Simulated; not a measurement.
# O12Ba, PBEsol: a self-consistent calculation at fixed positions

Program: an electronic-structure code (development build), plane waves with its own PAW datasets. The system is an isolated atom, molecule or cluster in a periodic box.

## Input

Lengths are in Å, energies in eV and positions fractional. Keys for the starting density, mixing and convergence are left out.

```yaml
crystal:
  lattice:
    - [13.08903, 0.0, 0.0]
    - [0.0, 13.08903, 0.0]
    - [0.0, 0.0, 13.08903]
  atoms:
    - { symbol: O, position: [0.490100213, 0.33500355, 0.33500355] }
    - { symbol: O, position: [0.66499645, 0.509899787, 0.33500355] }
    - { symbol: O, position: [0.66499645, 0.33500355, 0.509899787] }
    - { symbol: O, position: [0.33500355, 0.490100213, 0.33500355] }
    - { symbol: O, position: [0.509899787, 0.66499645, 0.33500355] }
    - { symbol: O, position: [0.33500355, 0.66499645, 0.509899787] }
    - { symbol: O, position: [0.509899787, 0.33500355, 0.66499645] }
    - { symbol: O, position: [0.33500355, 0.509899787, 0.66499645] }
    - { symbol: O, position: [0.33500355, 0.33500355, 0.490100213] }
    - { symbol: O, position: [0.490100213, 0.66499645, 0.66499645] }
    - { symbol: O, position: [0.66499645, 0.490100213, 0.66499645] }
    - { symbol: O, position: [0.66499645, 0.66499645, 0.490100213] }
    - { symbol: Ba, position: [0.5, 0.5, 0.5] }
kpoints:
  mp_grid: { grid: [1, 1, 1], shift: [0.0, 0.0, 0.0] }
magnetization:
  spin_polarized: false
scf:
  occupations: { method: fermi_dirac }
  lower_state_search: "off"
hamiltonian:
  pseudopotentials: { kind: paw }
  xc: pbesol
basis:
  ecutwfc: 420
```

## Result

- Free energy: -12522.3780 eV per cell, -963.2598 eV per atom (its zero depends on the PAW datasets)
- Energy extrapolated to zero smearing: -12521.3340 eV per cell
- Valence electrons: 82
- k-points at the start of the run: 1
- Spin: not polarised

Electrons near each atom are the smooth valence density's integral over a sphere (radii in Å: O 0.95, Ba 1.40). The spheres may overlap, only waves up to 11 Å⁻¹ are summed, and the values aren't ionic charges.

| Atom | Electrons |
|---|---|
| O 1 | 5.03 |
| O 2 | 5.03 |
| O 3 | 5.03 |
| O 4 | 5.03 |
| O 5 | 5.03 |
| O 6 | 5.03 |
| O 7 | 5.03 |
| O 8 | 5.03 |
| O 9 | 5.03 |
| O 10 | 5.03 |
| O 11 | 5.03 |
| O 12 | 5.03 |
| Ba 13 | 7.26 |

Long-wave Fourier components of the smooth valence density, as its integral over the cell times exp(-iG·r), in electrons:

| h k l | d, Å | Re | Im |
|---|---|---|---|
| 0 0 1 | 13.089 | -56.6 | 0.00 |
| 0 1 0 | 13.089 | -56.6 | 0.00 |
| 1 0 0 | 13.089 | -56.6 | 0.00 |
| 0 1 1 | 9.255 | 37.9 | 0.00 |
| 0 1 -1 | 9.255 | 37.9 | 0.00 |
| 1 0 1 | 9.255 | 37.9 | 0.00 |
| 1 0 -1 | 9.255 | 37.9 | 0.00 |
| 1 1 0 | 9.255 | 37.9 | 0.00 |
| 1 -1 0 | 9.255 | 37.9 | 0.00 |
| 1 1 1 | 7.557 | -25.5 | 3.21 |
| 1 1 -1 | 7.557 | -25.5 | -3.21 |
| 1 -1 1 | 7.557 | -25.5 | -3.21 |
| 1 -1 -1 | 7.557 | -25.5 | 3.21 |
| 0 0 2 | 6.545 | 8.08 | 0.00 |

This state isn't known to be the ground state.
